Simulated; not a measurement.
# Pr2S4Li2, PBE: a self-consistent calculation at fixed positions

Program: an electronic-structure code (development build), plane waves with its own PAW datasets. The cell is a known structure type with other elements put in, at an estimated volume. It was generated, and needn't be a real material.

## Input

Lengths are in Å, energies in eV and positions fractional. Keys for the starting density, mixing and convergence are left out.

```yaml
crystal:
  lattice:
    - [0.0, 6.52413626, 0.0]
    - [3.76671472, 0.0, 0.0]
    - [0.0, 0.0, 6.73837789]
  atoms:
    - { symbol: Pr, position: [0.0, 0.0, 0.0], spin: 2.0 }
    - { symbol: Pr, position: [0.5, 0.5, 0.0], spin: 2.0 }
    - { symbol: S, position: [0.333335, 0.999995, 0.238] }
    - { symbol: S, position: [0.833335, 0.499995, 0.238] }
    - { symbol: S, position: [0.166665, 0.500005, 0.762] }
    - { symbol: S, position: [0.666665, 5.0e-06, 0.762] }
    - { symbol: Li, position: [0.0, 0.0, 0.5] }
    - { symbol: Li, position: [0.5, 0.5, 0.5] }
kpoints:
  mp_grid: { grid: [3, 5, 3], shift: [0.5, 0.5, 0.0] }
magnetization:
  spin_polarized: true
scf:
  occupations: { method: cold, width: 0.1103 }
hamiltonian:
  pseudopotentials: { kind: paw }
  xc: pbe
basis:
  ecutwfc: 420
```

## Result

- Free energy: -17899.6446 eV per cell, -2237.4556 eV per atom (its zero depends on the PAW datasets)
- Energy extrapolated to zero smearing: -17899.6511 eV per cell
- Valence electrons: 56
- k-points at the start of the run: 23 (the crystal's symmetry wasn't imposed)
- Spin: collinear
- Total spin moment of the cell: about 4.0 μB

Electrons near each atom are the smooth valence density's integral over a sphere (radii in Å: Pr 1.40, S 1.32, Li 1.40). The spheres may overlap, only waves up to 11 Å⁻¹ are summed, and the values aren't ionic charges. The spin moments are the program's own, from other spheres that don't overlap.

| Atom | Electrons | Spin moment, μB |
|---|---|---|
| Pr 1 | 10.60 | 1.90 |
| Pr 2 | 10.60 | 1.90 |
| S 3 | 5.45 | -0.04 |
| S 4 | 5.45 | -0.04 |
| S 5 | 5.45 | -0.04 |
| S 6 | 5.45 | -0.04 |
| Li 7 | 2.47 | 0.00 |
| Li 8 | 2.47 | 0.00 |

Long-wave Fourier components of the smooth valence density, as its integral over the cell times exp(-iG·r), in electrons:

| h k l | d, Å | Re | Im |
|---|---|---|---|
| 0 0 1 | 6.738 | 17.8 | 0.00 |
| 0 0 2 | 3.369 | 4.17 | 0.00 |
| 1 1 0 | 3.262 | 10.2 | 0.00 |
| 1 -1 0 | 3.262 | 10.2 | 0.00 |
| 2 0 0 | 3.262 | 10.2 | 0.00 |
| 1 1 1 | 2.936 | -1.97 | 0.00 |
| 1 1 -1 | 2.936 | 15.8 | 0.00 |
| 1 -1 1 | 2.936 | -1.97 | 0.00 |
| 1 -1 -1 | 2.936 | 15.8 | 0.00 |
| 2 0 1 | 2.936 | 15.8 | 0.00 |
| 2 0 -1 | 2.936 | -1.96 | 0.00 |
| 1 1 2 | 2.344 | 12.5 | 0.00 |
| 1 1 -2 | 2.344 | 14.6 | 0.00 |
| 1 -1 2 | 2.344 | 12.5 | 0.00 |

This state isn't known to be the ground state. An open f shell has many self-consistent states, and a run often ends in a higher one.
